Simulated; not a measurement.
# CdHgSe2, BLYP: a self-consistent calculation at fixed positions

Program: an electronic-structure code (development build), plane waves with its own PAW datasets. The cell is a known structure type with other elements put in, at an estimated volume. It was generated, and needn't be a real material.

## Input

Lengths are in Å, energies in eV and positions fractional. Keys for the starting density, mixing and convergence are left out.

```yaml
crystal:
  lattice:
    - [1.889049, 3.271927, 0.0]
    - [-1.889049, 3.271927, 0.0]
    - [0.0, 0.0, 7.05867]
  atoms:
    - { symbol: Cd, position: [0.0, 0.0, 0.0] }
    - { symbol: Hg, position: [0.0, 0.0, 0.5] }
    - { symbol: Se, position: [0.3333, 0.3334, 0.245] }
    - { symbol: Se, position: [0.6667, 0.6666, 0.755] }
kpoints:
  mp_grid: { grid: [6, 6, 3], shift: [0.0, 0.0, 0.5] }
magnetization:
  spin_polarized: false
scf:
  occupations: { method: methfessel_paxton, width: 0.0415 }
  lower_state_search: "off"
hamiltonian:
  pseudopotentials: { kind: paw }
  xc: blyp
basis:
  ecutwfc: 420
```

## Result

- Free energy: -33071.2596 eV per cell, -8267.8149 eV per atom (its zero depends on the PAW datasets)
- Energy extrapolated to zero smearing: -33071.2596 eV per cell
- Valence electrons: 72
- k-points at the start of the run: 34
- Spin: not polarised

Electrons near each atom are the smooth valence density's integral over a sphere (radii in Å: Cd 1.40, Hg 1.40, Se 1.40). The spheres may overlap, only waves up to 11 Å⁻¹ are summed, and the values aren't ionic charges.

| Atom | Electrons |
|---|---|
| Cd 1 | 18.71 |
| Hg 2 | 18.54 |
| Se 3 | 15.04 |
| Se 4 | 15.04 |

Long-wave Fourier components of the smooth valence density, as its integral over the cell times exp(-iG·r), in electrons:

| h k l | d, Å | Re | Im |
|---|---|---|---|
| 0 0 1 | 7.059 | 1.14 | 0.00 |
| 0 0 2 | 3.529 | 4.82 | 0.00 |
| 0 1 0 | 3.272 | 16.0 | 0.00 |
| 1 0 0 | 3.272 | 16.1 | 0.00 |
| 1 1 0 | 3.272 | 16.1 | 0.00 |
| 0 1 1 | 2.969 | -18.1 | 0.00 |
| 0 1 -1 | 2.969 | 19.4 | 0.00 |
| 1 0 1 | 2.969 | -18.1 | 0.00 |
| 1 0 -1 | 2.969 | 19.4 | 0.00 |
| 1 1 1 | 2.969 | 19.4 | 0.00 |
| 1 1 -1 | 2.969 | -18.1 | 0.00 |
| 0 1 2 | 2.399 | 29.5 | 0.00 |
| 0 1 -2 | 2.399 | 31.5 | 0.00 |
| 1 0 2 | 2.399 | 29.5 | 0.00 |

This state isn't known to be the ground state.
